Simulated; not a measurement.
# Be2F2Bi2S4, r2SCAN: a self-consistent calculation at fixed positions

Program: an electronic-structure code (development build), plane waves with its own PAW datasets. The cell is a known structure type with other elements put in, at an estimated volume. It was generated, and needn't be a real material.

## Input

Lengths are in Å, energies in eV and positions fractional. Keys for the starting density, mixing and convergence are left out.

```yaml
crystal:
  lattice:
    - [3.739393, 0.0, 0.0]
    - [0.0, 3.739393, 0.0]
    - [0.0, 0.0, 12.663882]
  atoms:
    - { symbol: Be, position: [0.25, 0.25, 0.1025] }
    - { symbol: Be, position: [0.75, 0.75, 0.8975] }
    - { symbol: F, position: [0.75, 0.25, 0.0] }
    - { symbol: F, position: [0.25, 0.75, 0.0] }
    - { symbol: Bi, position: [0.25, 0.25, 0.6286] }
    - { symbol: Bi, position: [0.75, 0.75, 0.3714] }
    - { symbol: S, position: [0.25, 0.25, 0.379] }
    - { symbol: S, position: [0.75, 0.75, 0.621] }
    - { symbol: S, position: [0.25, 0.25, 0.811] }
    - { symbol: S, position: [0.75, 0.75, 0.189] }
kpoints:
  mp_grid: { grid: [5, 5, 2], shift: [0.5, 0.5, 0.5] }
magnetization:
  spin_polarized: false
scf:
  occupations: { method: fermi_dirac }
  lower_state_search: "off"
hamiltonian:
  pseudopotentials: { kind: paw }
  xc: r2scan
basis:
  ecutwfc: 500
```

## Result

- Free energy: -30250.2242 eV per cell, -3025.0224 eV per atom (its zero depends on the PAW datasets)
- Energy extrapolated to zero smearing: -30250.2238 eV per cell
- Valence electrons: 72
- k-points at the start of the run: 6
- Spin: not polarised

Electrons near each atom are the smooth valence density's integral over a sphere (radii in Å: Be 1.31, F 0.96, Bi 1.40, S 1.32). The spheres may overlap, only waves up to 11 Å⁻¹ are summed, and the values aren't ionic charges.

| Atom | Electrons |
|---|---|
| Be 1 | 0.82 |
| Be 2 | 0.82 |
| F 3 | 6.67 |
| F 4 | 6.67 |
| Bi 5 | 12.98 |
| Bi 6 | 12.98 |
| S 7 | 5.51 |
| S 8 | 5.51 |
| S 9 | 5.40 |
| S 10 | 5.40 |

Long-wave Fourier components of the smooth valence density, as its integral over the cell times exp(-iG·r), in electrons:

| h k l | d, Å | Re | Im |
|---|---|---|---|
| 0 0 1 | 12.664 | -7.06 | 0.00 |
| 0 0 2 | 6.332 | 6.16 | 0.00 |
| 0 0 3 | 4.221 | 25.3 | 0.00 |
| 0 1 1 | 3.586 | 14.4 | 0.00 |
| 0 1 -1 | 3.586 | -14.4 | 0.00 |
| 1 0 1 | 3.586 | 14.4 | 0.00 |
| 1 0 -1 | 3.586 | -14.4 | 0.00 |
| 0 1 2 | 3.220 | -7.39 | 0.00 |
| 0 1 -2 | 3.220 | 7.39 | 0.00 |
| 1 0 2 | 3.220 | -7.39 | 0.00 |
| 1 0 -2 | 3.220 | 7.39 | 0.00 |
| 0 0 4 | 3.166 | -11.0 | 0.00 |
| 0 1 3 | 2.799 | 3.85 | 0.00 |
| 0 1 -3 | 2.799 | -3.85 | 0.00 |

This state isn't known to be the ground state.
